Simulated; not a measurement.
# Rh4Sb2Se4, a composed functional: a self-consistent calculation at fixed positions

Program: an electronic-structure code (development build), plane waves with its own PAW datasets. The cell is a known structure type with other elements put in, at an estimated volume. It was generated, and needn't be a real material.

## Input

Lengths are in Å, energies in eV and positions fractional. Keys for the starting density, mixing and convergence are left out.

```yaml
crystal:
  lattice:
    - [1.9017, 3.293838, 0.0]
    - [-1.9017, 3.293838, 0.0]
    - [0.0, 0.0, 15.258357]
  atoms:
    - { symbol: Rh, position: [0.0, 0.0, 0.1657] }
    - { symbol: Rh, position: [0.0, 0.0, 0.6657] }
    - { symbol: Rh, position: [0.0, 0.0, 0.3343] }
    - { symbol: Rh, position: [0.0, 0.0, 0.8343] }
    - { symbol: Sb, position: [0.33333, 0.33334, 0.25] }
    - { symbol: Sb, position: [0.66666, 0.66667, 0.75] }
    - { symbol: Se, position: [0.33333, 0.33334, 0.58704] }
    - { symbol: Se, position: [0.66666, 0.66667, 0.08704] }
    - { symbol: Se, position: [0.33333, 0.33334, 0.91296] }
    - { symbol: Se, position: [0.66667, 0.66667, 0.41296] }
kpoints:
  mp_grid: { grid: [6, 6, 2], shift: [0.0, 0.0, 0.5] }
magnetization:
  spin_polarized: false
scf:
  occupations: { method: cold, width: 0.1093 }
  lower_state_search: "off"
hamiltonian:
  pseudopotentials: { kind: paw }
  xc: { exchange: { b88: 0.34, pbe: 0.66 }, correlation: lda }
basis:
  ecutwfc: 420
```

## Result

- Free energy: -60979.8726 eV per cell, -6097.9873 eV per atom (its zero depends on the PAW datasets)
- Energy extrapolated to zero smearing: -60979.8720 eV per cell
- Valence electrons: 162
- k-points at the start of the run: 7
- Spin: not polarised

Electrons near each atom are the smooth valence density's integral over a sphere (radii in Å: Rh 1.40, Sb 1.40, Se 1.40). The spheres may overlap, only waves up to 11 Å⁻¹ are summed, and the values aren't ionic charges.

| Atom | Electrons |
|---|---|
| Rh 1 | 16.72 |
| Rh 2 | 16.72 |
| Rh 3 | 16.72 |
| Rh 4 | 16.72 |
| Sb 5 | 13.55 |
| Sb 6 | 13.55 |
| Se 7 | 15.07 |
| Se 8 | 15.07 |
| Se 9 | 15.07 |
| Se 10 | 15.07 |

Long-wave Fourier components of the smooth valence density, as its integral over the cell times exp(-iG·r), in electrons:

| h k l | d, Å | Re | Im |
|---|---|---|---|
| 0 0 2 | 7.629 | -30.4 | 0.00 |
| 0 0 4 | 3.815 | -33.8 | 0.00 |
| 0 1 0 | 3.294 | 13.7 | 0.00 |
| 1 1 0 | 3.294 | 13.7 | 0.00 |
| 1 0 0 | 3.294 | 13.7 | 0.00 |
| 0 1 1 | 3.220 | 4.20 | 0.00 |
| 0 1 -1 | 3.220 | -4.20 | 0.00 |
| 1 1 1 | 3.220 | -4.20 | 0.00 |
| 1 1 -1 | 3.220 | 4.20 | 0.00 |
| 1 0 1 | 3.220 | 4.20 | 0.00 |
| 1 0 -1 | 3.220 | -4.20 | 0.00 |
| 0 1 2 | 3.024 | -22.4 | 0.00 |
| 0 1 -2 | 3.024 | -22.4 | 0.00 |
| 1 1 2 | 3.024 | -22.4 | 0.00 |

This state isn't known to be the ground state.
